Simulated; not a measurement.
# Se8U6, RPBE: a self-consistent calculation at fixed positions

Program: an electronic-structure code (development build), plane waves with its own PAW datasets. The cell is a known structure type with other elements put in, at an estimated volume. It was generated, and needn't be a real material.

## Input

Lengths are in Å, energies in eV and positions fractional. Keys for the starting density, mixing and convergence are left out.

```yaml
crystal:
  lattice:
    - [-4.524079, 4.524079, 4.524079]
    - [4.524079, -4.524079, 4.524079]
    - [4.524079, 4.524079, -4.524079]
  atoms:
    - { symbol: Se, position: [0.166, 0.166, 0.166] }
    - { symbol: Se, position: [0.834, 0.5, 0.0] }
    - { symbol: Se, position: [0.5, 0.0, 0.334] }
    - { symbol: Se, position: [0.0, 0.834, 0.5] }
    - { symbol: Se, position: [0.334, 0.5, 0.0] }
    - { symbol: Se, position: [0.666, 0.666, 0.666] }
    - { symbol: Se, position: [0.0, 0.334, 0.5] }
    - { symbol: Se, position: [0.5, 0.0, 0.834] }
    - { symbol: U, position: [0.25, 0.625, 0.375] }
    - { symbol: U, position: [0.375, 0.25, 0.625] }
    - { symbol: U, position: [0.75, 0.875, 0.125] }
    - { symbol: U, position: [0.125, 0.75, 0.875] }
    - { symbol: U, position: [0.625, 0.375, 0.25] }
    - { symbol: U, position: [0.875, 0.125, 0.75] }
kpoints:
  mp_grid: { grid: [3, 3, 3], shift: [0.0, 0.0, 0.0] }
magnetization:
  spin_polarized: false
scf:
  occupations: { method: fermi_dirac }
  lower_state_search: "off"
hamiltonian:
  pseudopotentials: { kind: paw }
  xc: rpbe
basis:
  ecutwfc: 420
```

## Result

- Free energy: -128469.1276 eV per cell, -9176.3663 eV per atom (its zero depends on the PAW datasets)
- Energy extrapolated to zero smearing: -128468.0551 eV per cell
- Valence electrons: 212
- k-points at the start of the run: 4
- Spin: not polarised

Electrons near each atom are the smooth valence density's integral over a sphere (radii in Å: Se 1.40, U 1.40). The spheres may overlap, only waves up to 11 Å⁻¹ are summed, and the values aren't ionic charges.

| Atom | Electrons |
|---|---|
| Se 1 | 15.05 |
| Se 2 | 15.05 |
| Se 3 | 15.05 |
| Se 4 | 15.05 |
| Se 5 | 15.05 |
| Se 6 | 15.05 |
| Se 7 | 15.05 |
| Se 8 | 15.05 |
| U 9 | 10.81 |
| U 10 | 10.81 |
| U 11 | 10.81 |
| U 12 | 10.81 |
| U 13 | 10.81 |
| U 14 | 10.81 |

Long-wave Fourier components of the smooth valence density, as the integral over the cell of the density times exp(-iG·r), in electrons:

| h k l | d, Å | Re | Im |
|---|---|---|---|
| 1 0 -2 | 3.694 | 22.0 | 0.70 |
| 1 -2 0 | 3.694 | -22.0 | -0.70 |
| 2 0 -1 | 3.694 | -22.0 | 0.70 |
| 2 -1 -1 | 3.694 | 22.0 | -0.70 |
| 0 1 1 | 3.694 | -22.0 | -0.70 |
| 0 1 -2 | 3.694 | -22.0 | -0.70 |
| 0 2 -1 | 3.694 | 22.0 | -0.70 |
| 1 1 -2 | 3.694 | 22.0 | 0.70 |
| 1 -2 1 | 3.694 | 22.0 | 0.70 |
| 2 -1 0 | 3.694 | 22.0 | -0.70 |
| 1 0 1 | 3.694 | -22.0 | -0.70 |
| 1 1 0 | 3.694 | -22.0 | -0.70 |
| 2 0 -2 | 3.199 | 11.0 | 0.00 |
| 2 -2 0 | 3.199 | 11.0 | 0.00 |

This state isn't known to be the ground state.
